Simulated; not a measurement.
# CoGeCa3, PBE: a self-consistent calculation at fixed positions

Program: an electronic-structure code (development build), plane waves with its own PAW datasets. The cell is a known structure type with other elements put in, then strained and with its atoms displaced. It was generated, and needn't be a real material.

## Input

Lengths are in Å, energies in eV and positions fractional. Keys for the starting density, mixing and convergence are left out.

```yaml
crystal:
  lattice:
    - [4.935331, 0.006701, 0.006508]
    - [0.006701, 4.899956, 0.01877]
    - [0.006508, 0.01877, 4.92267]
  atoms:
    - { symbol: Co, position: [0.482639, 0.516287, 0.54146] }
    - { symbol: Ge, position: [0.045382, 0.01128, 0.00436] }
    - { symbol: Ca, position: [0.943239, 0.494534, 0.507797] }
    - { symbol: Ca, position: [0.526995, 0.009595, 0.473952] }
    - { symbol: Ca, position: [0.5186, 0.489597, 0.01202] }
kpoints:
  mp_grid: { grid: [4, 4, 4], shift: [0.0, 0.0, 0.0] }
magnetization:
  spin_polarized: false
scf:
  occupations: { method: fermi_dirac }
  lower_state_search: "off"
hamiltonian:
  pseudopotentials: { kind: paw }
  xc: pbe
basis:
  ecutwfc: 420
```

## Result

- Free energy: -14870.0368 eV per cell, -2974.0074 eV per atom (its zero depends on the PAW datasets)
- Energy extrapolated to zero smearing: -14869.9571 eV per cell
- Valence electrons: 61
- k-points at the start of the run: 36
- Spin: not polarised

Electrons near each atom are the smooth valence density's integral over a sphere (radii in Å: Co 1.39, Ge 1.40, Ca 1.40). The spheres may overlap, only waves up to 11 Å⁻¹ are summed, and the values aren't ionic charges.

| Atom | Electrons |
|---|---|
| Co 1 | 17.02 |
| Ge 2 | 12.64 |
| Ca 3 | 8.78 |
| Ca 4 | 8.70 |
| Ca 5 | 8.73 |

Long-wave Fourier components of the smooth valence density, as its integral over the cell times exp(-iG·r), in electrons:

| h k l | d, Å | Re | Im |
|---|---|---|---|
| 1 0 0 | 4.935 | -11.7 | -0.13 |
| 0 0 1 | 4.923 | -10.3 | 2.13 |
| 0 1 0 | 4.900 | -10.9 | -0.53 |
| 1 0 1 | 3.490 | 17.6 | -6.07 |
| 0 1 1 | 3.486 | 17.0 | -6.53 |
| 1 1 0 | 3.482 | 17.8 | -4.90 |
| 1 0 -1 | 3.481 | 16.8 | -2.09 |
| 1 -1 0 | 3.473 | 17.6 | -1.87 |
| 0 1 -1 | 3.459 | 17.9 | 2.71 |
| 1 1 1 | 2.853 | 12.5 | 0.40 |
| 1 -1 -1 | 2.842 | 13.6 | -7.31 |
| 1 1 -1 | 2.833 | 12.1 | -5.82 |
| 1 -1 1 | 2.833 | 12.4 | -1.20 |
| 2 0 0 | 2.468 | 30.7 | -1.93 |

This state isn't known to be the ground state.
